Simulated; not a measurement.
# FeNi2S4, PBEsol: a self-consistent calculation at fixed positions

Program: an electronic-structure code (development build), plane waves with its own PAW datasets. The cell is a known structure type with other elements put in, at an estimated volume. It was generated, and needn't be a real material.

## Input

Lengths are in Å, energies in eV and positions fractional. Keys for the starting density, mixing and convergence are left out.

```yaml
crystal:
  lattice:
    - [3.51690216, 0.0, 0.0]
    - [-1.75845158, 3.04573016, 0.0]
    - [0.0, 0.0, 11.60366064]
  atoms:
    - { symbol: Fe, position: [0.0, 0.0, 0.5] }
    - { symbol: Ni, position: [0.3333, 0.6667, 0.2092] }
    - { symbol: Ni, position: [0.6667, 0.3333, 0.7908] }
    - { symbol: S, position: [0.3333, 0.6667, 0.8694] }
    - { symbol: S, position: [0.6667, 0.3333, 0.1306] }
    - { symbol: S, position: [0.3333, 0.6667, 0.3927] }
    - { symbol: S, position: [0.6667, 0.3333, 0.6073] }
kpoints:
  mp_grid: { grid: [6, 6, 2], shift: [0.0, 0.0, 0.5] }
magnetization:
  spin_polarized: false
scf:
  occupations: { method: cold, width: 0.079 }
  lower_state_search: "off"
hamiltonian:
  pseudopotentials: { kind: paw }
  xc: pbesol
basis:
  ecutwfc: 420
```

## Result

- Free energy: -19600.0497 eV per cell, -2800.0071 eV per atom (its zero depends on the PAW datasets)
- Energy extrapolated to zero smearing: -19600.0501 eV per cell
- Valence electrons: 76
- k-points at the start of the run: 21
- Spin: not polarised

Electrons near each atom are the smooth valence density's integral over a sphere (radii in Å: Fe 1.40, Ni 1.38, S 1.32). The spheres may overlap, only waves up to 11 Å⁻¹ are summed, and the values aren't ionic charges.

| Atom | Electrons |
|---|---|
| Fe 1 | 15.79 |
| Ni 2 | 17.95 |
| Ni 3 | 17.95 |
| S 4 | 5.29 |
| S 5 | 5.29 |
| S 6 | 5.42 |
| S 7 | 5.42 |

Long-wave Fourier components of the smooth valence density, as its integral over the cell times exp(-iG·r), in electrons:

| h k l | d, Å | Re | Im |
|---|---|---|---|
| 0 0 1 | 11.604 | -7.76 | 0.00 |
| 0 0 2 | 5.802 | -12.9 | 0.00 |
| 0 0 3 | 3.868 | -36.1 | 0.00 |
| 0 1 0 | 3.046 | -7.36 | 0.00 |
| 1 0 0 | 3.046 | -7.36 | 0.00 |
| 1 -1 0 | 3.046 | -7.38 | 0.00 |
| 0 1 1 | 2.946 | 7.55 | 0.00 |
| 0 1 -1 | 2.946 | -36.4 | 0.00 |
| 1 0 1 | 2.946 | -36.4 | 0.00 |
| 1 0 -1 | 2.946 | 7.55 | 0.00 |
| 1 -1 1 | 2.946 | 7.54 | 0.00 |
| 1 -1 -1 | 2.946 | -36.4 | 0.00 |
| 0 0 4 | 2.901 | 16.0 | 0.00 |
| 1 0 2 | 2.697 | 17.7 | 0.00 |

This state isn't known to be the ground state.
